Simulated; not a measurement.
# CsO10Ba2Nb3, a composed functional: a self-consistent calculation at fixed positions

Program: an electronic-structure code (development build), plane waves with its own PAW datasets. The cell is a slab in vacuum. It was generated, and needn't be a real material.

## Input

Lengths are in Å, energies in eV and positions fractional. Keys for the starting density, mixing and convergence are left out.

```yaml
crystal:
  lattice:
    - [4.002213, 0.0, 0.0]
    - [-0.101058, -3.90877, 0.0]
    - [0.0, 0.0, 31.01664313]
  atoms:
    - { symbol: Cs, position: [0.565994, 0.478175, 0.46870793] }
    - { symbol: O, position: [0.062938, 0.965341, 0.41757263] }
    - { symbol: O, position: [0.093065, 0.932634, 0.51453606] }
    - { symbol: O, position: [0.030456, 0.465129, 0.34490912] }
    - { symbol: O, position: [0.559906, 0.947202, 0.34339866] }
    - { symbol: O, position: [0.134778, 0.409744, 0.58252568] }
    - { symbol: O, position: [0.65447, 0.923062, 0.58077212] }
    - { symbol: Ba, position: [0.520663, 0.510326, 0.28177246] }
    - { symbol: Ba, position: [0.666802, 0.401069, 0.64612645] }
    - { symbol: Nb, position: [0.019838, 0.01409, 0.35756891], spin: 1.0 }
    - { symbol: Nb, position: [0.130547, 0.960027, 0.57063102], spin: -1.0 }
    - { symbol: O, position: [0.071094, 0.004399, 0.27404642] }
    - { symbol: O, position: [0.190787, 0.924498, 0.65651218] }
    - { symbol: O, position: [0.193055, 0.407851, 0.72595358] }
    - { symbol: O, position: [0.69421, 0.924957, 0.72374277] }
    - { symbol: Nb, position: [0.200419, 0.904001, 0.72265908], spin: 1.0 }
kpoints:
  mp_grid: { grid: [5, 5, 1], shift: [0.5, 0.5, 0.0] }
magnetization:
  spin_polarized: true
scf:
  occupations: { method: fermi_dirac, width: 0.0181 }
hamiltonian:
  pseudopotentials: { kind: paw }
  xc: { exchange: { slater: 0.63, rpbe: 0.37 }, correlation: lyp }
efield:
  axis: 3
  dipole_correction: true
  amplitude: -0.254
basis:
  ecutwfc: 420
```

## Result

- Free energy: -36070.1605 eV per cell, -2254.3850 eV per atom (its zero depends on the PAW datasets)
- Energy extrapolated to zero smearing: -36070.1570 eV per cell
- Valence electrons: 128
- k-points at the start of the run: 13
- Spin: collinear
- Total spin moment of the cell: about 0.0 μB

Electrons near each atom are the smooth valence density's integral over a sphere (radii in Å: Cs 1.40, O 0.95, Ba 1.40, Nb 1.40). The spheres may overlap, only waves up to 11 Å⁻¹ are summed, and the values aren't ionic charges. The spin moments are the program's own, from other spheres that don't overlap.

| Atom | Electrons | Spin moment, μB |
|---|---|---|
| Cs 1 | 6.67 | 0.00 |
| O 2 | 5.59 | 0.00 |
| O 3 | 5.70 | 0.00 |
| O 4 | 5.78 | 0.01 |
| O 5 | 5.72 | 0.01 |
| O 6 | 5.80 | 0.00 |
| O 7 | 5.72 | 0.00 |
| Ba 8 | 7.39 | 0.02 |
| Ba 9 | 7.40 | 0.00 |
| Nb 10 | 12.12 | 0.00 |
| Nb 11 | 12.52 | 0.00 |
| O 12 | 5.45 | 0.41 |
| O 13 | 5.60 | -0.02 |
| O 14 | 5.73 | 0.01 |
| O 15 | 5.69 | 0.01 |
| Nb 16 | 11.84 | -0.19 |

Long-wave Fourier components of the smooth valence density, as its integral over the cell times exp(-iG·r), in electrons:

| h k l | d, Å | Re | Im |
|---|---|---|---|
| 0 0 1 | 31.017 | -73.0 | 9.03 |
| 0 0 2 | 15.508 | -18.7 | -6.38 |
| 0 0 3 | 10.339 | 39.8 | 3.14 |
| 0 0 4 | 7.754 | -0.84 | -12.9 |
| 0 0 5 | 6.203 | -14.3 | 24.0 |
| 0 0 6 | 5.169 | -9.80 | -14.8 |
| 0 0 7 | 4.431 | 18.6 | -9.90 |
| 1 0 0 | 4.001 | 21.3 | -18.7 |
| 1 0 1 | 3.968 | -6.21 | 6.77 |
| 1 0 -1 | 3.968 | -23.6 | 12.3 |
| 0 1 0 | 3.909 | 29.4 | 7.86 |
| 0 1 1 | 3.878 | -22.4 | -0.98 |
| 0 1 -1 | 3.878 | -14.2 | -7.35 |
| 0 0 8 | 3.877 | 1.90 | 23.6 |

This state isn't known to be the ground state.
